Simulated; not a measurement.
# Pr2Te2, PBE: a self-consistent calculation at fixed positions

Program: an electronic-structure code (development build), plane waves with its own PAW datasets. The cell is strained, with displaced atoms. It was generated, and needn't be a real material.

## Input

Lengths are in Å, energies in eV and positions fractional. Keys for the starting density, mixing and convergence are left out.

```yaml
crystal:
  lattice:
    - [-3.163713, 5.950519, 3.117157]
    - [3.177173, 0.035365, 3.059887]
    - [3.29331, 3.080444, -0.080772]
  atoms:
    - { symbol: Pr, position: [0.011906, 0.042366, 0.981847] }
    - { symbol: Pr, position: [0.502294, 0.491852, 0.046409] }
    - { symbol: Te, position: [0.247654, 0.716062, 0.567361] }
    - { symbol: Te, position: [0.739849, 0.20539, 0.541663] }
kpoints:
  mp_grid: { grid: [3, 5, 5], shift: [0.5, 0.5, 0.5] }
magnetization:
  spin_polarized: false
scf:
  occupations: { method: fermi_dirac }
  lower_state_search: "off"
hamiltonian:
  pseudopotentials: { kind: paw }
  xc: pbe
basis:
  ecutwfc: 420
```

## Result

- Free energy: -27833.2551 eV per cell, -6958.3138 eV per atom (its zero depends on the PAW datasets)
- Energy extrapolated to zero smearing: -27832.7883 eV per cell
- Valence electrons: 58
- k-points at the start of the run: 38
- Spin: not polarised

Electrons near each atom are the smooth valence density's integral over a sphere (radii in Å: Pr 1.40, Te 1.40). The spheres may overlap, only waves up to 11 Å⁻¹ are summed, and the values aren't ionic charges.

| Atom | Electrons |
|---|---|
| Pr 1 | 10.50 |
| Pr 2 | 10.51 |
| Te 3 | 14.33 |
| Te 4 | 14.31 |

Long-wave Fourier components of the smooth valence density, as its integral over the cell times exp(-iG·r), in electrons:

| h k l | d, Å | Re | Im |
|---|---|---|---|
| 1 0 0 | 7.143 | -0.74 | -0.69 |
| 0 1 1 | 3.856 | -2.46 | 0.92 |
| 1 0 1 | 3.735 | 2.57 | 1.81 |
| 0 1 0 | 3.726 | 0.47 | -2.15 |
| 0 0 1 | 3.709 | -6.69 | 6.21 |
| 1 1 1 | 3.585 | -7.86 | -2.15 |
| 2 0 0 | 3.571 | -7.69 | -2.96 |
| 1 -1 0 | 3.534 | -7.36 | 5.31 |
| 1 -1 -1 | 3.228 | 32.0 | 4.55 |
| 1 1 0 | 3.113 | 29.9 | 3.69 |
| 2 0 1 | 3.017 | 28.9 | -6.83 |
| 1 0 -1 | 2.976 | -0.87 | -3.00 |
| 2 -1 0 | 2.802 | 0.26 | 0.97 |
| 2 1 1 | 2.800 | 2.82 | -0.21 |

This state isn't known to be the ground state.
